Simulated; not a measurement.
# Rb3F6TlKAg2Sn2, PBE: a self-consistent calculation at fixed positions

Program: an electronic-structure code (development build), plane waves with its own PAW datasets. The cell is a stack of two films. It was generated, and needn't be a real material.

## Input

Lengths are in Å, energies in eV and positions fractional. Keys for the starting density, mixing and convergence are left out.

```yaml
crystal:
  lattice:
    - [6.683249, 0.039288, -0.037396]
    - [-0.039844, -6.629355, 0.012572]
    - [-0.048198, -0.015978, 8.750057]
  atoms:
    - { symbol: Rb, position: [0.809365, 0.329904, 0.102741] }
    - { symbol: F, position: [0.811327, 0.328323, 0.418977] }
    - { symbol: F, position: [0.302876, 0.829216, 0.335757] }
    - { symbol: Rb, position: [0.810805, 0.838676, 0.36773] }
    - { symbol: Rb, position: [0.307719, 0.323098, 0.390751] }
    - { symbol: F, position: [0.584516, 0.815583, 0.115272] }
    - { symbol: F, position: [0.31973, 0.121207, 0.112927] }
    - { symbol: F, position: [0.019695, 0.818394, 0.113694] }
    - { symbol: F, position: [0.301025, 0.559454, 0.094933] }
    - { symbol: Tl, position: [0.301176, 0.827186, 0.132456] }
    - { symbol: K, position: [0.165544, 0.517086, 0.74418] }
    - { symbol: Ag, position: [0.665499, 0.249633, 0.776852] }
    - { symbol: Ag, position: [0.653235, 0.754993, 0.774037] }
    - { symbol: Sn, position: [0.957446, 0.026036, 0.84741] }
    - { symbol: Sn, position: [0.331843, 0.0141, 0.664381] }
kpoints:
  mp_grid: { grid: [3, 3, 2], shift: [0.0, 0.0, 0.0] }
magnetization:
  spin_polarized: false
scf:
  occupations: { method: fermi_dirac, width: 0.0128 }
  lower_state_search: "off"
hamiltonian:
  pseudopotentials: { kind: paw }
  xc: pbe
basis:
  ecutwfc: 420
```

## Result

- Free energy: -54860.9593 eV per cell, -3657.3973 eV per atom (its zero depends on the PAW datasets)
- Energy extrapolated to zero smearing: -54860.9544 eV per cell
- Valence electrons: 157
- k-points at the start of the run: 10
- Spin: not polarised

Electrons near each atom are the smooth valence density's integral over a sphere (radii in Å: Rb 1.40, F 0.96, Tl 1.40, K 1.40, Ag 1.40, Sn 1.40). The spheres may overlap, only waves up to 11 Å⁻¹ are summed, and the values aren't ionic charges.

| Atom | Electrons |
|---|---|
| Rb 1 | 7.48 |
| F 2 | 6.62 |
| F 3 | 6.87 |
| Rb 4 | 7.46 |
| Rb 5 | 7.46 |
| F 6 | 6.78 |
| F 7 | 6.74 |
| F 8 | 6.79 |
| F 9 | 6.84 |
| Tl 10 | 13.01 |
| K 11 | 7.82 |
| Ag 12 | 18.05 |
| Ag 13 | 17.94 |
| Sn 14 | 12.24 |
| Sn 15 | 12.18 |

Long-wave Fourier components of the smooth valence density, as its integral over the cell times exp(-iG·r), in electrons:

| h k l | d, Å | Re | Im |
|---|---|---|---|
| 0 0 1 | 8.750 | 20.7 | 14.4 |
| 1 0 0 | 6.683 | -13.5 | 1.51 |
| 0 1 0 | 6.629 | 23.7 | 10.7 |
| 1 0 -1 | 5.339 | 27.9 | 6.56 |
| 0 1 1 | 5.293 | 18.7 | 17.0 |
| 1 0 1 | 5.283 | -24.1 | -5.61 |
| 0 1 -1 | 5.275 | -8.31 | 5.18 |
| 1 -1 0 | 4.734 | -11.3 | -0.39 |
| 1 1 0 | 4.679 | 9.67 | -9.96 |
| 0 0 2 | 4.375 | -37.6 | -7.05 |
| 1 -1 -1 | 4.182 | 4.21 | -0.58 |
| 1 -1 1 | 4.146 | -3.26 | 13.4 |
| 1 1 -1 | 4.135 | 17.5 | 4.38 |
| 1 1 1 | 4.117 | 9.07 | -2.68 |

This state isn't known to be the ground state.
